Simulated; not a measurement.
# Nb2Cu4Se8K2, r2SCAN: a self-consistent calculation at fixed positions

Program: an electronic-structure code (development build), plane waves with its own PAW datasets. The cell is a known structure type with other elements put in, then strained and with its atoms displaced. It was generated, and needn't be a real material.

## Input

Lengths are in Å, energies in eV and positions fractional. Keys for the starting density, mixing and convergence are left out.

```yaml
crystal:
  lattice:
    - [-7.62452, -0.00822, 0.075877]
    - [-0.056205, -0.032788, 5.686402]
    - [-0.018, 9.385815, 2.788803]
  atoms:
    - { symbol: Nb, position: [0.749561, 0.376147, 0.22323] }
    - { symbol: Nb, position: [0.256615, 0.613842, 0.771831] }
    - { symbol: Cu, position: [0.010034, 0.488281, 0.991727] }
    - { symbol: Cu, position: [0.498618, 0.471847, 0.004917] }
    - { symbol: Se, position: [0.75367, 0.738789, 0.00489] }
    - { symbol: Se, position: [0.249461, 0.776002, 0.989031] }
    - { symbol: K, position: [0.753988, 0.933863, 0.63287] }
    - { symbol: K, position: [0.256231, 0.563629, 0.360781] }
    - { symbol: Se, position: [0.755806, 0.535513, 0.415855] }
    - { symbol: Se, position: [0.252263, 0.967261, 0.575222] }
    - { symbol: Cu, position: [0.750192, 0.893504, 0.211401] }
    - { symbol: Cu, position: [0.24885, 0.111257, 0.78334] }
    - { symbol: Se, position: [0.00104, 0.136737, 0.214679] }
    - { symbol: Se, position: [0.989108, 0.363839, 0.782438] }
    - { symbol: Se, position: [0.490009, 0.143949, 0.222228] }
    - { symbol: Se, position: [0.505159, 0.350434, 0.781526] }
kpoints:
  mp_grid: { grid: [3, 4, 2], shift: [0.5, 0.5, 0.0] }
magnetization:
  spin_polarized: false
scf:
  occupations: { method: fermi_dirac }
  lower_state_search: "off"
hamiltonian:
  pseudopotentials: { kind: paw }
  xc: r2scan
basis:
  ecutwfc: 500
```

## Result

- Free energy: -82575.6476 eV per cell, -5160.9780 eV per atom (its zero depends on the PAW datasets)
- Energy extrapolated to zero smearing: -82575.6474 eV per cell
- Valence electrons: 248
- k-points at the start of the run: 12
- Spin: not polarised

Electrons near each atom are the smooth valence density's integral over a sphere (radii in Å: Nb 1.40, Cu 1.40, Se 1.40, K 1.40). The spheres may overlap, only waves up to 11 Å⁻¹ are summed, and the values aren't ionic charges.

| Atom | Electrons |
|---|---|
| Nb 1 | 11.61 |
| Nb 2 | 11.46 |
| Cu 3 | 18.69 |
| Cu 4 | 18.63 |
| Se 5 | 15.18 |
| Se 6 | 15.17 |
| K 7 | 7.81 |
| K 8 | 7.79 |
| Se 9 | 15.23 |
| Se 10 | 15.19 |
| Cu 11 | 18.73 |
| Cu 12 | 18.79 |
| Se 13 | 15.24 |
| Se 14 | 15.15 |
| Se 15 | 15.20 |
| Se 16 | 15.20 |

Long-wave Fourier components of the smooth valence density, as its integral over the cell times exp(-iG·r), in electrons:

| h k l | d, Å | Re | Im |
|---|---|---|---|
| 0 0 1 | 9.402 | 53.7 | 0.18 |
| 1 0 0 | 7.623 | 0.24 | -0.81 |
| 1 0 -1 | 5.927 | -56.3 | -1.28 |
| 1 0 1 | 5.916 | 57.9 | 1.18 |
| 0 1 0 | 5.459 | -21.0 | -9.39 |
| 0 1 1 | 5.425 | -22.4 | -6.62 |
| 0 0 2 | 4.701 | -25.1 | 1.06 |
| 1 1 0 | 4.480 | -9.04 | -13.7 |
| 1 1 1 | 4.459 | 9.51 | 13.5 |
| 1 -1 0 | 4.398 | 8.23 | -19.4 |
| 1 -1 -1 | 4.382 | -8.19 | 14.5 |
| 0 1 -1 | 4.235 | -36.1 | 17.3 |
| 0 1 2 | 4.187 | -35.6 | 15.2 |
| 1 0 -2 | 4.005 | -10.8 | -3.31 |

This state isn't known to be the ground state.
